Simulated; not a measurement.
# Al2W2O8, a composed functional: a self-consistent calculation at fixed positions

Program: an electronic-structure code (development build), plane waves with its own PAW datasets. The cell is strained, with displaced atoms. It was generated, and needn't be a real material.

## Input

Lengths are in Å, energies in eV and positions fractional. Keys for the starting density, mixing and convergence are left out.

```yaml
crystal:
  lattice:
    - [4.546824, 2.887337, 0.025184]
    - [4.502151, -2.816322, 0.051468]
    - [0.142699, 0.022325, -4.504597]
  atoms:
    - { symbol: Al, position: [0.249382, 0.269965, 0.497352] }
    - { symbol: Al, position: [0.752719, 0.734688, 0.492894] }
    - { symbol: W, position: [0.778228, 0.22352, 0.988307] }
    - { symbol: W, position: [0.228035, 0.779652, 0.001345] }
    - { symbol: O, position: [0.395683, 0.905843, 0.675479] }
    - { symbol: O, position: [0.11333, 0.597406, 0.297878] }
    - { symbol: O, position: [0.586464, 0.116277, 0.27245] }
    - { symbol: O, position: [0.884429, 0.383037, 0.700599] }
    - { symbol: O, position: [0.11948, 0.126895, 0.206234] }
    - { symbol: O, position: [0.883518, 0.866382, 0.787383] }
    - { symbol: O, position: [0.407281, 0.398406, 0.808347] }
    - { symbol: O, position: [0.574931, 0.586086, 0.200205] }
kpoints:
  mp_grid: { grid: [4, 4, 4], shift: [0.5, 0.5, 0.5] }
magnetization:
  spin_polarized: false
scf:
  occupations: { method: fermi_dirac }
  lower_state_search: "off"
hamiltonian:
  pseudopotentials: { kind: paw }
  xc:
    exchange: { pbe: { weight: 1.0, kappa: 0.901, mu: 0.2384 } }
    correlation: pbe
basis:
  ecutwfc: 420
```

## Result

- Free energy: -26473.9135 eV per cell, -2206.1595 eV per atom (its zero depends on the PAW datasets)
- Energy extrapolated to zero smearing: -26473.9118 eV per cell
- Valence electrons: 82
- k-points at the start of the run: 32
- Spin: not polarised

Electrons near each atom are the smooth valence density's integral over a sphere (radii in Å: Al 1.40, W 1.40, O 0.95). The spheres may overlap, only waves up to 11 Å⁻¹ are summed, and the values aren't ionic charges.

| Atom | Electrons |
|---|---|
| Al 1 | 3.96 |
| Al 2 | 3.52 |
| W 3 | 13.94 |
| W 4 | 13.49 |
| O 5 | 5.84 |
| O 6 | 5.92 |
| O 7 | 5.87 |
| O 8 | 5.96 |
| O 9 | 5.91 |
| O 10 | 5.89 |
| O 11 | 5.85 |
| O 12 | 5.86 |

Long-wave Fourier components of the smooth valence density, as its integral over the cell times exp(-iG·r), in electrons:

| h k l | d, Å | Re | Im |
|---|---|---|---|
| 1 0 0 | 4.858 | 1.07 | -1.15 |
| 0 1 0 | 4.791 | 1.85 | -1.45 |
| 1 1 0 | 4.523 | 17.1 | -0.07 |
| 0 0 1 | 4.505 | 17.3 | -0.01 |
| 1 0 1 | 3.338 | -1.53 | 1.60 |
| 0 1 1 | 3.289 | 0.96 | -0.31 |
| 0 1 -1 | 3.275 | 2.89 | -1.66 |
| 1 0 -1 | 3.270 | 4.96 | -0.61 |
| 1 1 1 | 3.229 | 19.5 | 1.35 |
| 1 1 -1 | 3.156 | 18.7 | 0.92 |
| 1 -1 0 | 2.852 | -12.0 | -0.68 |
| 2 1 0 | 2.683 | -1.14 | 0.27 |
| 1 2 0 | 2.649 | -3.33 | -0.92 |
| 2 0 0 | 2.429 | -2.33 | 1.16 |

This state isn't known to be the ground state.
